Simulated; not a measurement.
# TlPd3, r2SCAN: a self-consistent calculation at fixed positions

Program: an electronic-structure code (development build), plane waves with its own PAW datasets. The cell matches entry 1522856 of the Crystallography Open Database, at 0.975 times its volume per atom.

## Input

Lengths are in Å, energies in eV and positions fractional. Keys for the starting density, mixing and convergence are left out.

```yaml
crystal:
  lattice:
    - [-2.05576966, 2.05576966, 3.71734326]
    - [2.05576966, -2.05576966, 3.71734326]
    - [2.05576966, 2.05576966, -3.71734326]
  atoms:
    - { symbol: Tl, position: [0.0, 0.0, 0.0] }
    - { symbol: Pd, position: [0.75, 0.25, 0.5] }
    - { symbol: Pd, position: [0.25, 0.75, 0.5] }
    - { symbol: Pd, position: [0.5, 0.5, 0.0] }
kpoints:
  mp_grid: { grid: [5, 5, 6], shift: [0.5, 0.5, 0.0] }
magnetization:
  spin_polarized: false
scf:
  occupations: { method: fermi_dirac }
  lower_state_search: "off"
hamiltonian:
  pseudopotentials: { kind: paw }
  xc: r2scan
basis:
  ecutwfc: 500
```

## Result

- Free energy: -32416.7566 eV per cell, -8104.1891 eV per atom (its zero depends on the PAW datasets)
- Energy extrapolated to zero smearing: -32416.7343 eV per cell
- Valence electrons: 67
- k-points at the start of the run: 48
- Spin: not polarised

Electrons near each atom are the smooth valence density's integral over a sphere (radii in Å: Tl 1.40, Pd 1.40). The spheres may overlap, only waves up to 11 Å⁻¹ are summed, and the values aren't ionic charges.

| Atom | Electrons |
|---|---|
| Tl 1 | 11.53 |
| Pd 2 | 17.43 |
| Pd 3 | 17.43 |
| Pd 4 | 17.42 |

Long-wave Fourier components of the smooth valence density, as its integral over the cell times exp(-iG·r), in electrons:

| h k l | d, Å | Re | Im |
|---|---|---|---|
| 1 1 -1 | 3.717 | -5.07 | 0.00 |
| 0 1 0 | 3.598 | -5.04 | 0.00 |
| 0 1 -1 | 3.598 | -5.04 | 0.00 |
| 1 0 0 | 3.598 | -5.04 | 0.00 |
| 1 0 -1 | 3.598 | -5.04 | 0.00 |
| 0 0 1 | 2.907 | -4.70 | 0.00 |
| 1 -1 0 | 2.907 | -4.71 | 0.00 |
| 0 2 -1 | 2.290 | 31.6 | 0.00 |
| 1 1 0 | 2.290 | 31.6 | 0.00 |
| 1 1 -2 | 2.290 | 31.6 | 0.00 |
| 2 0 -1 | 2.290 | 31.6 | 0.00 |
| 1 2 -2 | 2.123 | -3.85 | 0.00 |
| 1 2 -1 | 2.123 | -3.85 | 0.00 |
| 2 1 -2 | 2.123 | -3.85 | 0.00 |

This state isn't known to be the ground state.
